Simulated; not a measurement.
# CuI4N, a composed functional: a self-consistent calculation at fixed positions

Program: an electronic-structure code (development build), plane waves with its own PAW datasets. The cell is a known structure type with other elements put in, then strained and with its atoms displaced. It was generated, and needn't be a real material.

## Input

Lengths are in Å, energies in eV and positions fractional. Keys for the starting density, mixing and convergence are left out.

```yaml
crystal:
  lattice:
    - [9.159657, -0.16422, 0.108067]
    - [-0.145092, 9.201839, -0.167424]
    - [0.039767, -0.088952, 4.442979]
  atoms:
    - { symbol: Cu, position: [0.996024, 0.998375, 0.012269], spin: 1.0 }
    - { symbol: I, position: [0.071497, 0.269492, 0.070514] }
    - { symbol: I, position: [0.74521, 0.070627, 0.057323] }
    - { symbol: I, position: [0.268163, 0.938756, 0.054408] }
    - { symbol: "N", position: [0.01679, 0.009847, 0.606273] }
    - { symbol: I, position: [0.936274, 0.74011, 0.045959] }
kpoints:
  mp_grid: { grid: [1, 1, 2], shift: [0, 0, 0] }
magnetization:
  spin_polarized: true
scf:
  occupations: { method: fermi_dirac }
hamiltonian:
  pseudopotentials: { kind: paw }
  xc: { preset: r2scan0, exx: 0.081 }
basis:
  ecutwfc: 500
```

## Result

The hybrid ran on the mesh above. Its free energy and density were then corrected to a 2×2×4 mesh, by adding the change that an r2SCAN run showed between the two meshes.

- Free energy: -37121.7276 eV per cell, -6186.9546 eV per atom (its zero depends on the PAW datasets)
- Valence electrons: 92
- k-points at the start of the run: 2
- Spin: collinear
- Total spin moment of the cell: about 4.4 μB

Electrons near each atom are the smooth valence density's integral over a sphere (radii in Å: Cu 1.40, I 1.40, N 1.02). The spheres may overlap, only waves up to 11 Å⁻¹ are summed, and the values aren't ionic charges. The spin moments are the program's own, from other spheres that don't overlap.

| Atom | Electrons | Spin moment, μB |
|---|---|---|
| Cu 1 | 19.15 | 0.36 |
| I 2 | 15.00 | 0.37 |
| I 3 | 15.04 | 0.30 |
| I 4 | 15.00 | 0.37 |
| N 5 | 4.34 | 1.45 |
| I 6 | 15.04 | 0.30 |

Long-wave Fourier components of the smooth valence density, as its integral over the cell times exp(-iG·r), in electrons:

| h k l | d, Å | Re | Im |
|---|---|---|---|
| 0 1 0 | 9.193 | 49.2 | -0.87 |
| 1 0 0 | 9.155 | 49.7 | -0.67 |
| 1 -1 0 | 6.597 | 18.0 | 0.29 |
| 1 1 0 | 6.382 | 17.4 | -0.06 |
| 0 2 0 | 4.596 | 12.5 | 0.35 |
| 2 0 0 | 4.577 | 11.9 | 1.33 |
| 0 0 1 | 4.440 | 61.7 | -16.9 |
| 1 -2 0 | 4.163 | -24.2 | -1.07 |
| 2 -1 0 | 4.153 | 15.9 | 0.91 |
| 0 1 -1 | 4.058 | 34.1 | 6.29 |
| 1 2 0 | 4.054 | 16.4 | -0.13 |
| 2 1 0 | 4.044 | -24.1 | 4.23 |
| 1 0 1 | 4.026 | 31.9 | -5.75 |
| 1 0 -1 | 3.964 | 32.4 | 6.69 |

This state isn't known to be the ground state.
